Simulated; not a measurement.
# Ru4Ga12, PBE: a self-consistent calculation at fixed positions

Program: an electronic-structure code (development build), plane waves with its own PAW datasets. The cell is strained, with displaced atoms. It was generated, and needn't be a real material.

## Input

Lengths are in Å, energies in eV and positions fractional. Keys for the starting density, mixing and convergence are left out.

```yaml
crystal:
  lattice:
    - [6.618834, 0.088184, -0.035447]
    - [0.088184, 6.427413, 0.066243]
    - [-0.036725, 0.068631, 6.695202]
  atoms:
    - { symbol: Ru, position: [0.335886, 0.344661, 0.007634] }
    - { symbol: Ru, position: [0.163682, 0.835659, 0.49088] }
    - { symbol: Ru, position: [0.650884, 0.660256, 0.999042] }
    - { symbol: Ru, position: [0.835253, 0.149621, 0.498602] }
    - { symbol: Ga, position: [0.994936, 0.499431, 0.998273] }
    - { symbol: Ga, position: [0.003339, 0.492943, 0.497161] }
    - { symbol: Ga, position: [0.474771, 0.99205, 0.50824] }
    - { symbol: Ga, position: [0.501518, 0.994783, 0.995927] }
    - { symbol: Ga, position: [0.143448, 0.152148, 0.255798] }
    - { symbol: Ga, position: [0.351575, 0.660211, 0.768071] }
    - { symbol: Ga, position: [0.85389, 0.842864, 0.245799] }
    - { symbol: Ga, position: [0.642419, 0.34427, 0.775021] }
    - { symbol: Ga, position: [0.648296, 0.335666, 0.241322] }
    - { symbol: Ga, position: [0.837194, 0.831613, 0.718738] }
    - { symbol: Ga, position: [0.348368, 0.654166, 0.253473] }
    - { symbol: Ga, position: [0.155517, 0.159646, 0.731945] }
kpoints:
  mp_grid: { grid: [3, 3, 3], shift: [0.5, 0.5, 0.5] }
magnetization:
  spin_polarized: false
scf:
  occupations: { method: fermi_dirac }
  lower_state_search: "off"
hamiltonian:
  pseudopotentials: { kind: paw }
  xc: pbe
basis:
  ecutwfc: 420
```

## Result

- Free energy: -68916.1783 eV per cell, -4307.2611 eV per atom (its zero depends on the PAW datasets)
- Energy extrapolated to zero smearing: -68916.1584 eV per cell
- Valence electrons: 220
- k-points at the start of the run: 14
- Spin: not polarised

Electrons near each atom are the smooth valence density's integral over a sphere (radii in Å: Ru 1.40, Ga 1.40). The spheres may overlap, only waves up to 11 Å⁻¹ are summed, and the values aren't ionic charges.

| Atom | Electrons |
|---|---|
| Ru 1 | 15.49 |
| Ru 2 | 15.56 |
| Ru 3 | 15.52 |
| Ru 4 | 15.42 |
| Ga 5 | 12.08 |
| Ga 6 | 12.05 |
| Ga 7 | 12.12 |
| Ga 8 | 12.16 |
| Ga 9 | 12.14 |
| Ga 10 | 12.17 |
| Ga 11 | 12.09 |
| Ga 12 | 12.07 |
| Ga 13 | 12.15 |
| Ga 14 | 12.09 |
| Ga 15 | 12.17 |
| Ga 16 | 12.06 |

Long-wave Fourier components of the smooth valence density, as the integral over the cell of the density times exp(-iG·r), in electrons:

| h k l | d, Å | Re | Im |
|---|---|---|---|
| 0 0 1 | 6.694 | -0.17 | -1.24 |
| 1 0 0 | 6.617 | -1.95 | -2.23 |
| 0 1 0 | 6.425 | -0.10 | 1.69 |
| 1 0 -1 | 4.732 | -30.7 | 5.74 |
| 0 1 1 | 4.684 | -32.7 | -1.98 |
| 1 0 1 | 4.679 | -32.5 | -0.69 |
| 1 1 0 | 4.673 | -0.83 | -1.76 |
| 0 1 -1 | 4.588 | -31.1 | -0.98 |
| 1 -1 0 | 4.548 | -0.61 | 1.33 |
| 1 1 1 | 3.845 | -26.7 | -3.77 |
| 1 1 -1 | 3.819 | -30.4 | 4.49 |
| 1 -1 -1 | 3.802 | 29.3 | 0.62 |
| 1 -1 1 | 3.723 | 28.6 | 0.00 |
| 0 0 2 | 3.347 | 5.57 | -0.55 |

This state isn't known to be the ground state.
